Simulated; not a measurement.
# Cr2K3RbO9, a composed functional: a self-consistent calculation at fixed positions

Program: an electronic-structure code (development build), plane waves with its own PAW datasets. The cell is a crystal's, with a point defect. It was generated, and needn't be a real material.

## Input

Lengths are in Å, energies in eV and positions fractional. Keys for the starting density, mixing and convergence are left out.

```yaml
crystal:
  lattice:
    - [3.124638, 5.439821, 0.074194]
    - [-3.035967, 5.388626, 0.202458]
    - [-0.164705, 0.205104, 8.123758]
  atoms:
    - { symbol: Cr, position: [0.330828, 0.327887, 0.270011] }
    - { symbol: Cr, position: [0.666974, 0.656816, 0.72653] }
    - { symbol: K, position: [0.336709, 0.324756, 0.834093] }
    - { symbol: K, position: [0.686952, 0.658658, 0.174609] }
    - { symbol: K, position: [0.998026, 0.99637, 0.496724] }
    - { symbol: Rb, position: [0.996609, 0.988464, 0.991133] }
    - { symbol: O, position: [0.331499, 0.33098, 0.48479] }
    - { symbol: O, position: [0.670805, 0.659275, 0.518901] }
    - { symbol: O, position: [0.199376, 0.175623, 0.191359] }
    - { symbol: O, position: [0.631675, 0.187095, 0.195292] }
    - { symbol: O, position: [0.174409, 0.641327, 0.197371] }
    - { symbol: O, position: [0.367367, 0.826415, 0.804286] }
    - { symbol: O, position: [0.81118, 0.82686, 0.800583] }
    - { symbol: O, position: [0.820046, 0.376271, 0.794538] }
    - { symbol: O, position: [0.464525, 0.510074, 0.470983] }
kpoints:
  mp_grid: { grid: [4, 4, 3], shift: [0.0, 0.0, 0.0] }
magnetization:
  spin_polarized: false
scf:
  occupations: { method: fermi_dirac }
  lower_state_search: "off"
hamiltonian:
  pseudopotentials: { kind: paw }
  xc: { exchange: r2scan, correlation: pbe }
basis:
  ecutwfc: 500
```

## Result

- Free energy: -19788.5290 eV per cell, -1319.2353 eV per atom (its zero depends on the PAW datasets)
- Energy extrapolated to zero smearing: -19788.5281 eV per cell
- Valence electrons: 118
- k-points at the start of the run: 26
- Spin: not polarised

Electrons near each atom are the smooth valence density's integral over a sphere (radii in Å: Cr 1.40, K 1.40, Rb 1.40, O 0.95). The spheres may overlap, only waves up to 11 Å⁻¹ are summed, and the values aren't ionic charges.

| Atom | Electrons |
|---|---|
| Cr 1 | 15.64 |
| Cr 2 | 16.10 |
| K 3 | 7.80 |
| K 4 | 7.80 |
| K 5 | 7.78 |
| Rb 6 | 7.62 |
| O 7 | 5.60 |
| O 8 | 5.64 |
| O 9 | 5.66 |
| O 10 | 5.63 |
| O 11 | 5.64 |
| O 12 | 5.65 |
| O 13 | 5.60 |
| O 14 | 5.83 |
| O 15 | 5.39 |

Long-wave Fourier components of the smooth valence density, as its integral over the cell times exp(-iG·r), in electrons:

| h k l | d, Å | Re | Im |
|---|---|---|---|
| 0 0 1 | 8.111 | -1.90 | -0.66 |
| 1 1 0 | 5.408 | -4.83 | 1.18 |
| 1 0 0 | 5.392 | -13.7 | -0.53 |
| 0 1 0 | 5.309 | -14.0 | 0.26 |
| 1 1 1 | 4.610 | 19.9 | 0.49 |
| 0 1 1 | 4.572 | -11.0 | 0.42 |
| 1 0 -1 | 4.513 | 29.9 | -0.18 |
| 1 0 1 | 4.468 | -12.8 | 0.87 |
| 1 1 -1 | 4.397 | -24.0 | 0.35 |
| 0 1 -1 | 4.323 | 29.8 | -1.35 |
| 0 0 2 | 4.055 | -25.3 | 1.51 |
| 1 1 2 | 3.327 | 13.6 | 4.32 |
| 0 1 2 | 3.322 | 19.5 | 0.74 |
| 1 0 -2 | 3.258 | 3.61 | -0.21 |

This state isn't known to be the ground state.
